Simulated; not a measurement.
# HoTl, r2SCAN: a self-consistent calculation at fixed positions

Program: an electronic-structure code (development build), plane waves with its own PAW datasets. The cell is a known structure type with other elements put in, at an estimated volume. It was generated, and needn't be a real material.

## Input

Lengths are in Å, energies in eV and positions fractional. Keys for the starting density, mixing and convergence are left out.

```yaml
crystal:
  lattice:
    - [3.785314, 0.0, 0.0]
    - [0.0, 3.785314, 0.0]
    - [0.0, 0.0, 3.785314]
  atoms:
    - { symbol: Ho, position: [0.0, 0.0, 0.0] }
    - { symbol: Tl, position: [0.5, 0.5, 0.5] }
kpoints:
  mp_grid: { grid: [5, 5, 5], shift: [0.0, 0.0, 0.0] }
magnetization:
  spin_polarized: false
scf:
  occupations: { method: tetrahedron }
hamiltonian:
  pseudopotentials: { kind: paw }
  xc: r2scan
basis:
  ecutwfc: 500
```

## Result

- Free energy: -22787.2768 eV per cell, -11393.6384 eV per atom (its zero depends on the PAW datasets)
- Valence electrons: 34
- k-points at the start of the run: 63 (the crystal's symmetry wasn't imposed)
- Spin: not polarised

Electrons near each atom are the smooth valence density's integral over a sphere (radii in Å: Ho 1.40, Tl 1.40). The spheres may overlap, only waves up to 11 Å⁻¹ are summed, and the values aren't ionic charges.

| Atom | Electrons |
|---|---|
| Ho 1 | 18.88 |
| Tl 2 | 11.43 |

Long-wave Fourier components of the smooth valence density, as its integral over the cell times exp(-iG·r), in electrons:

| h k l | d, Å | Re | Im |
|---|---|---|---|
| 0 0 1 | 3.785 | 6.88 | 0.00 |
| 0 1 0 | 3.785 | 6.88 | 0.00 |
| 1 0 0 | 3.785 | 6.88 | 0.00 |
| 0 1 1 | 2.677 | 18.5 | 0.00 |
| 0 1 -1 | 2.677 | 18.5 | 0.00 |
| 1 0 1 | 2.677 | 18.5 | 0.00 |
| 1 0 -1 | 2.677 | 18.5 | 0.00 |
| 1 1 0 | 2.677 | 18.5 | 0.00 |
| 1 -1 0 | 2.677 | 18.5 | 0.00 |
| 1 1 1 | 2.186 | 6.13 | 0.00 |
| 1 1 -1 | 2.186 | 6.13 | 0.00 |
| 1 -1 1 | 2.186 | 6.13 | 0.00 |
| 1 -1 -1 | 2.186 | 6.13 | 0.00 |
| 0 0 2 | 1.893 | 12.2 | 0.00 |

This state isn't known to be the ground state.
